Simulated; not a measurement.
# CsSn3O10Ca2, r2SCAN: a self-consistent calculation at fixed positions

Program: an electronic-structure code (development build), plane waves with its own PAW datasets. The cell is a known structure type with other elements put in, then strained and with its atoms displaced. It was generated, and needn't be a real material.

## Input

Lengths are in Å, energies in eV and positions fractional. Keys for the starting density, mixing and convergence are left out.

```yaml
crystal:
  lattice:
    - [3.9113, 0.023139, -0.033115]
    - [0.023139, 4.013637, -0.013571]
    - [-0.130662, -0.053546, 16.254803]
  atoms:
    - { symbol: Cs, position: [0.53131, 0.528165, 0.500862] }
    - { symbol: Sn, position: [0.023454, 0.935629, 0.005325] }
    - { symbol: Sn, position: [0.979011, 0.041824, 0.272563] }
    - { symbol: Sn, position: [0.983366, 0.984197, 0.717823] }
    - { symbol: O, position: [0.992787, 0.512974, 0.252327] }
    - { symbol: O, position: [0.48864, 0.010439, 0.254073] }
    - { symbol: O, position: [0.958766, 0.570849, 0.763425] }
    - { symbol: O, position: [0.505386, 0.964515, 0.753417] }
    - { symbol: O, position: [0.980995, 0.001678, 0.130932] }
    - { symbol: O, position: [0.994233, 0.998881, 0.86976] }
    - { symbol: O, position: [0.023734, 0.030737, 0.398425] }
    - { symbol: O, position: [0.008495, 0.055118, 0.616384] }
    - { symbol: Ca, position: [0.496432, 0.507101, 0.137451] }
    - { symbol: Ca, position: [0.482015, 0.468807, 0.847] }
    - { symbol: O, position: [0.999255, 0.493797, 0.989262] }
    - { symbol: O, position: [0.453924, 0.020484, 0.003334] }
kpoints:
  mp_grid: { grid: [5, 5, 2], shift: [0.0, 0.5, 0.0] }
magnetization:
  spin_polarized: false
scf:
  occupations: { method: methfessel_paxton, width: 0.0199 }
  lower_state_search: "off"
hamiltonian:
  pseudopotentials: { kind: paw }
  xc: r2scan
basis:
  ecutwfc: 500
```

## Result

- Free energy: -33127.2204 eV per cell, -2070.4513 eV per atom (its zero depends on the PAW datasets)
- Energy extrapolated to zero smearing: -33127.2201 eV per cell
- Valence electrons: 131
- k-points at the start of the run: 26
- Spin: not polarised

Electrons near each atom are the smooth valence density's integral over a sphere (radii in Å: Cs 1.40, Sn 1.40, O 0.95, Ca 1.40). The spheres may overlap, only waves up to 11 Å⁻¹ are summed, and the values aren't ionic charges.

| Atom | Electrons |
|---|---|
| Cs 1 | 6.67 |
| Sn 2 | 13.48 |
| Sn 3 | 12.81 |
| Sn 4 | 13.61 |
| O 5 | 5.72 |
| O 6 | 5.74 |
| O 7 | 5.75 |
| O 8 | 5.73 |
| O 9 | 5.65 |
| O 10 | 5.50 |
| O 11 | 5.47 |
| O 12 | 5.81 |
| Ca 13 | 8.25 |
| Ca 14 | 8.36 |
| O 15 | 5.79 |
| O 16 | 5.87 |

Long-wave Fourier components of the smooth valence density, as its integral over the cell times exp(-iG·r), in electrons:

| h k l | d, Å | Re | Im |
|---|---|---|---|
| 0 0 1 | 16.253 | 23.4 | 0.70 |
| 0 0 2 | 8.126 | -18.2 | -0.76 |
| 0 0 3 | 5.418 | 8.29 | -1.80 |
| 0 0 4 | 4.063 | 29.0 | -2.20 |
| 0 1 0 | 4.013 | 30.9 | 1.83 |
| 1 0 0 | 3.911 | 31.4 | 0.47 |
| 0 1 -1 | 3.902 | 5.59 | 4.31 |
| 0 1 1 | 3.890 | -3.79 | 3.79 |
| 1 0 -1 | 3.817 | 2.87 | -2.96 |
| 1 0 1 | 3.788 | 1.10 | -3.23 |
| 0 1 -2 | 3.608 | -9.86 | 4.30 |
| 0 1 2 | 3.589 | -7.02 | -1.20 |
| 1 0 -2 | 3.547 | -8.07 | -5.01 |
| 1 0 2 | 3.502 | -5.82 | -5.53 |

This state isn't known to be the ground state.
